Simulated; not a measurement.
# MnN, r2SCAN0: a self-consistent calculation at fixed positions

Program: an electronic-structure code (development build), plane waves with its own PAW datasets. The cell is a known structure type with other elements put in, at an estimated volume. It was generated, and needn't be a real material.

## Input

Lengths are in Å, energies in eV and positions fractional. Keys for the starting density, mixing and convergence are left out.

```yaml
crystal:
  lattice:
    - [0.0, 2.109209, 2.109209]
    - [2.109209, 0.0, 2.109209]
    - [2.109209, 2.109209, 0.0]
  atoms:
    - { symbol: Mn, position: [0.0, 0.0, 0.0], spin: 4.5 }
    - { symbol: "N", position: [0.5, 0.5, 0.5] }
kpoints:
  mp_grid: { grid: [5, 5, 5], shift: [0, 0, 0] }
magnetization:
  spin_polarized: true
scf:
  occupations: { method: fermi_dirac }
hamiltonian:
  pseudopotentials: { kind: paw }
  xc: r2scan0
basis:
  ecutwfc: 500
```

## Result

The hybrid ran on the mesh above. Its free energy and density were then corrected to a 7×7×7 mesh, by adding the change that an r2SCAN run showed between the two meshes.

- Free energy: -4287.8448 eV per cell, -2143.9224 eV per atom (its zero depends on the PAW datasets)
- Valence electrons: 20
- k-points at the start of the run: 10
- Spin: collinear
- Total spin moment of the cell: about 4.0 μB

Electrons near each atom are the smooth valence density's integral over a sphere (radii in Å: Mn 1.40, N 1.02). The spheres may overlap, only waves up to 11 Å⁻¹ are summed, and the values aren't ionic charges. The spin moments are the program's own, from other spheres that don't overlap.

| Atom | Electrons | Spin moment, μB |
|---|---|---|
| Mn 1 | 14.77 | 3.75 |
| N 2 | 5.01 | -0.14 |

Long-wave Fourier components of the smooth valence density, as its integral over the cell times exp(-iG·r), in electrons:

| h k l | d, Å | Re | Im |
|---|---|---|---|
| 0 0 1 | 2.436 | 6.13 | 0.00 |
| 0 1 0 | 2.436 | 6.13 | 0.00 |
| 1 0 0 | 2.436 | 6.13 | 0.00 |
| 1 1 1 | 2.436 | 6.13 | 0.00 |
| 0 1 1 | 2.109 | 10.2 | 0.00 |
| 1 0 1 | 2.109 | 10.2 | 0.00 |
| 1 1 0 | 2.109 | 10.2 | 0.00 |
| 0 1 -1 | 1.491 | 6.19 | 0.00 |
| 1 0 -1 | 1.491 | 6.19 | 0.00 |
| 1 1 2 | 1.491 | 6.19 | 0.00 |
| 1 2 1 | 1.491 | 6.19 | 0.00 |
| 1 -1 0 | 1.491 | 6.19 | 0.00 |
| 2 1 1 | 1.491 | 6.19 | 0.00 |
| 0 1 2 | 1.272 | 3.37 | 0.00 |

This state isn't known to be the ground state.
